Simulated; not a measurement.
# Mn2Sn2Ir2, PBE: a self-consistent calculation at fixed positions

Program: an electronic-structure code (development build), plane waves with its own PAW datasets. The cell is strained, with displaced atoms. It was generated, and needn't be a real material.

## Input

Lengths are in Å, energies in eV and positions fractional. Keys for the starting density, mixing and convergence are left out.

```yaml
crystal:
  lattice:
    - [-3.16195, 6.208942, 3.054453]
    - [3.178569, -0.030942, 3.132955]
    - [3.147191, 3.096873, 0.000437]
  atoms:
    - { symbol: Mn, position: [0.022736, 0.014651, 0.051324] }
    - { symbol: Mn, position: [0.433918, 0.548307, 0.984615] }
    - { symbol: Sn, position: [0.125427, 0.288041, 0.367534] }
    - { symbol: Sn, position: [0.599081, 0.761384, 0.411132] }
    - { symbol: Ir, position: [0.223861, 0.676172, 0.593485] }
    - { symbol: Ir, position: [0.794817, 0.260824, 0.531435] }
kpoints:
  mp_grid: { grid: [3, 5, 5], shift: [0.0, 0.0, 0.5] }
magnetization:
  spin_polarized: false
scf:
  occupations: { method: fermi_dirac }
  lower_state_search: "off"
hamiltonian:
  pseudopotentials: { kind: paw }
  xc: pbe
basis:
  ecutwfc: 420
```

## Result

- Free energy: -43708.8289 eV per cell, -7284.8048 eV per atom (its zero depends on the PAW datasets)
- Energy extrapolated to zero smearing: -43708.5746 eV per cell
- Valence electrons: 92
- k-points at the start of the run: 38
- Spin: not polarised

Electrons near each atom are the smooth valence density's integral over a sphere (radii in Å: Mn 1.40, Sn 1.40, Ir 1.40). The spheres may overlap, only waves up to 11 Å⁻¹ are summed, and the values aren't ionic charges.

| Atom | Electrons |
|---|---|
| Mn 1 | 14.33 |
| Mn 2 | 14.76 |
| Sn 3 | 12.98 |
| Sn 4 | 12.54 |
| Ir 5 | 15.97 |
| Ir 6 | 15.82 |

Long-wave Fourier components of the smooth valence density, as the integral over the cell of the density times exp(-iG·r), in electrons:

| h k l | d, Å | Re | Im |
|---|---|---|---|
| 1 0 0 | 7.177 | 6.52 | -9.56 |
| 0 1 1 | 3.800 | -0.03 | -3.19 |
| 0 1 0 | 3.787 | -7.39 | 1.40 |
| 1 0 1 | 3.756 | -0.41 | -11.8 |
| 1 -1 0 | 3.649 | 7.44 | 29.1 |
| 0 0 1 | 3.601 | -13.0 | -5.53 |
| 1 1 1 | 3.601 | 2.48 | 20.3 |
| 2 0 0 | 3.589 | 0.84 | -10.4 |
| 1 -1 -1 | 3.159 | 23.4 | 6.43 |
| 1 1 0 | 3.113 | 26.2 | -9.71 |
| 2 0 1 | 3.108 | 19.7 | 3.85 |
| 2 -1 0 | 2.896 | 2.91 | -11.4 |
| 1 0 -1 | 2.861 | -3.53 | -3.18 |
| 2 1 1 | 2.842 | -8.22 | -10.9 |

This state isn't known to be the ground state. Spin polarisation was switched off, and a magnetic state may lie much lower.
